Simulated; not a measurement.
# Ga12N11C, r2SCAN: a self-consistent calculation at fixed positions

Program: an electronic-structure code (development build), plane waves with its own PAW datasets. The cell is a crystal's, with a point defect. It was generated, and needn't be a real material.

## Input

Lengths are in Å, energies in eV and positions fractional. Keys for the starting density, mixing and convergence are left out.

```yaml
crystal:
  lattice:
    - [0.0, 4.50677192, 4.50677192]
    - [4.50677192, 0.0, 4.50677192]
    - [6.76015788, 6.76015788, 0.0]
  atoms:
    - { symbol: Ga, position: [0.0, 0.0, 0.0] }
    - { symbol: Ga, position: [0.0, 0.0, 0.333333333] }
    - { symbol: Ga, position: [0.0, 0.0, 0.666666667] }
    - { symbol: Ga, position: [0.0, 0.5, 0.0] }
    - { symbol: Ga, position: [0.0, 0.5, 0.333333333] }
    - { symbol: Ga, position: [0.0, 0.5, 0.666666667] }
    - { symbol: Ga, position: [0.5, 0.0, 0.0] }
    - { symbol: Ga, position: [0.5, 0.0, 0.333333333] }
    - { symbol: Ga, position: [0.5, 0.0, 0.666666667] }
    - { symbol: Ga, position: [0.5, 0.5, 0.0] }
    - { symbol: Ga, position: [0.5, 0.5, 0.333333333] }
    - { symbol: Ga, position: [0.5, 0.5, 0.666666667] }
    - { symbol: "N", position: [0.125, 0.125, 0.083333333] }
    - { symbol: "N", position: [0.125, 0.125, 0.416666667] }
    - { symbol: "N", position: [0.125, 0.125, 0.75] }
    - { symbol: "N", position: [0.125, 0.625, 0.083333333] }
    - { symbol: "N", position: [0.125, 0.625, 0.416666667] }
    - { symbol: "N", position: [0.125, 0.625, 0.75] }
    - { symbol: "N", position: [0.625, 0.125, 0.083333333] }
    - { symbol: "N", position: [0.625, 0.125, 0.416666667] }
    - { symbol: "N", position: [0.625, 0.125, 0.75] }
    - { symbol: "N", position: [0.625, 0.625, 0.083333333] }
    - { symbol: "N", position: [0.625, 0.625, 0.416666667] }
    - { symbol: C, position: [0.625, 0.625, 0.75], spin: 1.0 }
kpoints:
  mp_grid: { grid: [4, 4, 3], shift: [0.0, 0.0, 0.5] }
magnetization:
  spin_polarized: true
scf:
  occupations: { method: fermi_dirac }
hamiltonian:
  pseudopotentials: { kind: paw }
  xc: r2scan
basis:
  ecutwfc: 500
```

## Result

- Free energy: -49979.6933 eV per cell, -2082.4872 eV per atom (its zero depends on the PAW datasets)
- Energy extrapolated to zero smearing: -49979.6253 eV per cell
- Valence electrons: 215
- k-points at the start of the run: 17
- Spin: collinear, with every site's spin moment under 0.01 μB

Electrons near each atom are the smooth valence density's integral over a sphere (radii in Å: Ga 1.40, N 1.02, C 1.06). The spheres may overlap, only waves up to 11 Å⁻¹ are summed, and the values aren't ionic charges.

| Atom | Electrons |
|---|---|
| Ga 1 | 12.96 |
| Ga 2 | 12.96 |
| Ga 3 | 12.95 |
| Ga 4 | 12.96 |
| Ga 5 | 12.96 |
| Ga 6 | 13.00 |
| Ga 7 | 12.96 |
| Ga 8 | 12.96 |
| Ga 9 | 13.00 |
| Ga 10 | 13.02 |
| Ga 11 | 12.97 |
| Ga 12 | 13.00 |
| N 13 | 5.03 |
| N 14 | 5.03 |
| N 15 | 5.02 |
| N 16 | 5.03 |
| N 17 | 5.03 |
| N 18 | 5.02 |
| N 19 | 5.03 |
| N 20 | 5.03 |
| N 21 | 5.02 |
| N 22 | 5.02 |
| N 23 | 5.03 |
| C 24 | 3.97 |

Long-wave Fourier components of the smooth valence density, as its integral over the cell times exp(-iG·r), in electrons:

| h k l | d, Å | Re | Im |
|---|---|---|---|
| 0 0 1 | 7.806 | 0.00 | -0.97 |
| 1 1 1 | 5.520 | -0.94 | 0.00 |
| 0 1 0 | 5.204 | 0.66 | -0.66 |
| 0 1 1 | 5.204 | 0.67 | 0.67 |
| 1 0 0 | 5.204 | 0.66 | -0.66 |
| 1 0 1 | 5.204 | 0.67 | 0.67 |
| 1 1 0 | 4.507 | 0.00 | 0.95 |
| 1 1 2 | 4.507 | 0.01 | -0.94 |
| 0 0 2 | 3.903 | 1.01 | 0.00 |
| 0 1 -1 | 3.786 | -0.70 | -0.69 |
| 1 0 2 | 3.786 | -0.68 | 0.68 |
| 1 0 -1 | 3.786 | -0.70 | -0.69 |
| 0 1 2 | 3.786 | -0.68 | 0.68 |
| 1 -1 0 | 3.187 | -0.99 | 0.00 |

This state isn't known to be the ground state.
